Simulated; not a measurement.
# ZnP, r2SCAN: a self-consistent calculation at fixed positions

Program: an electronic-structure code (development build), plane waves with its own PAW datasets. The cell is a known structure type with other elements put in, then strained and with its atoms displaced. It was generated, and needn't be a real material.

## Input

Lengths are in Å, energies in eV and positions fractional. Keys for the starting density, mixing and convergence are left out.

```yaml
crystal:
  lattice:
    - [-0.010783, 2.564551, 2.567016]
    - [2.585211, 0.000738, 2.555495]
    - [2.58394, 2.551759, 0.002009]
  atoms:
    - { symbol: Zn, position: [0.440033, 0.498412, 0.597175] }
    - { symbol: P, position: [0.005592, 0.065021, 0.966613] }
kpoints:
  mp_grid: { grid: [6, 6, 6], shift: [0.5, 0.5, 0.5] }
magnetization:
  spin_polarized: false
scf:
  occupations: { method: fermi_dirac }
  lower_state_search: "off"
hamiltonian:
  pseudopotentials: { kind: paw }
  xc: r2scan
basis:
  ecutwfc: 500
```

## Result

- Free energy: -4084.3452 eV per cell, -2042.1726 eV per atom (its zero depends on the PAW datasets)
- Energy extrapolated to zero smearing: -4084.3252 eV per cell
- Valence electrons: 17
- k-points at the start of the run: 108
- Spin: not polarised

Electrons near each atom are the smooth valence density's integral over a sphere (radii in Å: Zn 1.40, P 1.39). The spheres may overlap, only waves up to 11 Å⁻¹ are summed, and the values aren't ionic charges.

| Atom | Electrons |
|---|---|
| Zn 1 | 11.38 |
| P 2 | 4.48 |

Long-wave Fourier components of the smooth valence density, as its integral over the cell times exp(-iG·r), in electrons:

| h k l | d, Å | Re | Im |
|---|---|---|---|
| 1 0 0 | 2.980 | -6.05 | -3.18 |
| 1 1 1 | 2.964 | -6.46 | 1.45 |
| 0 1 0 | 2.962 | -6.78 | -0.80 |
| 0 0 1 | 2.960 | -5.15 | 5.22 |
| 0 1 1 | 2.590 | 7.48 | -4.60 |
| 1 1 0 | 2.560 | 8.06 | 2.46 |
| 1 0 1 | 2.558 | 8.52 | -1.60 |
| 1 -1 0 | 1.824 | 5.57 | 2.14 |
| 1 0 -1 | 1.824 | 3.30 | 4.92 |
| 1 2 1 | 1.817 | 5.78 | -1.27 |
| 1 1 2 | 1.816 | 4.03 | -4.36 |
| 2 1 1 | 1.814 | 5.83 | 0.89 |
| 0 1 -1 | 1.805 | 4.78 | 3.39 |
| 1 -1 -1 | 1.563 | -2.99 | -4.26 |

This state isn't known to be the ground state.
